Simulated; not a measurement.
# Ni2Na2As6, r2SCAN: a self-consistent calculation at fixed positions

Program: an electronic-structure code (development build), plane waves with its own PAW datasets. The cell is a known structure type with other elements put in, at an estimated volume. It was generated, and needn't be a real material.

## Input

Lengths are in Å, energies in eV and positions fractional. Keys for the starting density, mixing and convergence are left out.

```yaml
crystal:
  lattice:
    - [3.477152, 0.0, 0.0]
    - [1.738576, -5.769658, 0.0]
    - [0.0, 0.0, -8.486621]
  atoms:
    - { symbol: Ni, position: [0.0, 0.0, 0.0] }
    - { symbol: Ni, position: [0.0, 0.0, 0.5] }
    - { symbol: Na, position: [0.254, 0.492, 0.75] }
    - { symbol: Na, position: [0.746, 0.508, 0.25] }
    - { symbol: As, position: [0.9276, 0.1448, 0.75] }
    - { symbol: As, position: [0.0724, 0.8552, 0.25] }
    - { symbol: As, position: [0.6273, 0.7454, 0.9424] }
    - { symbol: As, position: [0.3727, 0.2546, 0.4424] }
    - { symbol: As, position: [0.3727, 0.2546, 0.0576] }
    - { symbol: As, position: [0.6273, 0.7454, 0.5576] }
kpoints:
  mp_grid: { grid: [5, 3, 2], shift: [0.0, 0.0, 0.0] }
magnetization:
  spin_polarized: false
scf:
  occupations: { method: fermi_dirac }
  lower_state_search: "off"
hamiltonian:
  pseudopotentials: { kind: paw }
  xc: r2scan
basis:
  ecutwfc: 500
```

## Result

- Free energy: -43854.6950 eV per cell, -4385.4695 eV per atom (its zero depends on the PAW datasets)
- Energy extrapolated to zero smearing: -43854.6244 eV per cell
- Valence electrons: 144
- k-points at the start of the run: 16
- Spin: not polarised

Electrons near each atom are the smooth valence density's integral over a sphere (radii in Å: Ni 1.38, Na 1.40, As 1.40). The spheres may overlap, only waves up to 11 Å⁻¹ are summed, and the values aren't ionic charges.

| Atom | Electrons |
|---|---|
| Ni 1 | 18.39 |
| Ni 2 | 18.39 |
| Na 3 | 8.57 |
| Na 4 | 8.57 |
| As 5 | 14.11 |
| As 6 | 14.11 |
| As 7 | 14.04 |
| As 8 | 14.04 |
| As 9 | 14.04 |
| As 10 | 14.04 |

Long-wave Fourier components of the smooth valence density, as its integral over the cell times exp(-iG·r), in electrons:

| h k l | d, Å | Re | Im |
|---|---|---|---|
| 0 1 0 | 5.770 | 31.6 | 0.00 |
| 0 1 1 | 4.771 | 2.84 | 0.00 |
| 0 1 -1 | 4.771 | -2.84 | 0.00 |
| 0 0 2 | 4.243 | 27.9 | 0.00 |
| 0 1 2 | 3.418 | 28.5 | 0.00 |
| 0 1 -2 | 3.418 | 28.5 | 0.00 |
| 1 0 0 | 3.329 | 17.7 | 0.00 |
| 1 1 0 | 3.329 | 17.7 | 0.00 |
| 1 0 1 | 3.099 | -6.04 | 0.00 |
| 1 0 -1 | 3.099 | 6.04 | 0.00 |
| 1 1 1 | 3.099 | 6.05 | 0.00 |
| 1 1 -1 | 3.099 | -6.05 | 0.00 |
| 0 2 0 | 2.885 | -4.07 | 0.00 |
| 0 2 1 | 2.731 | 17.6 | 0.00 |

This state isn't known to be the ground state.
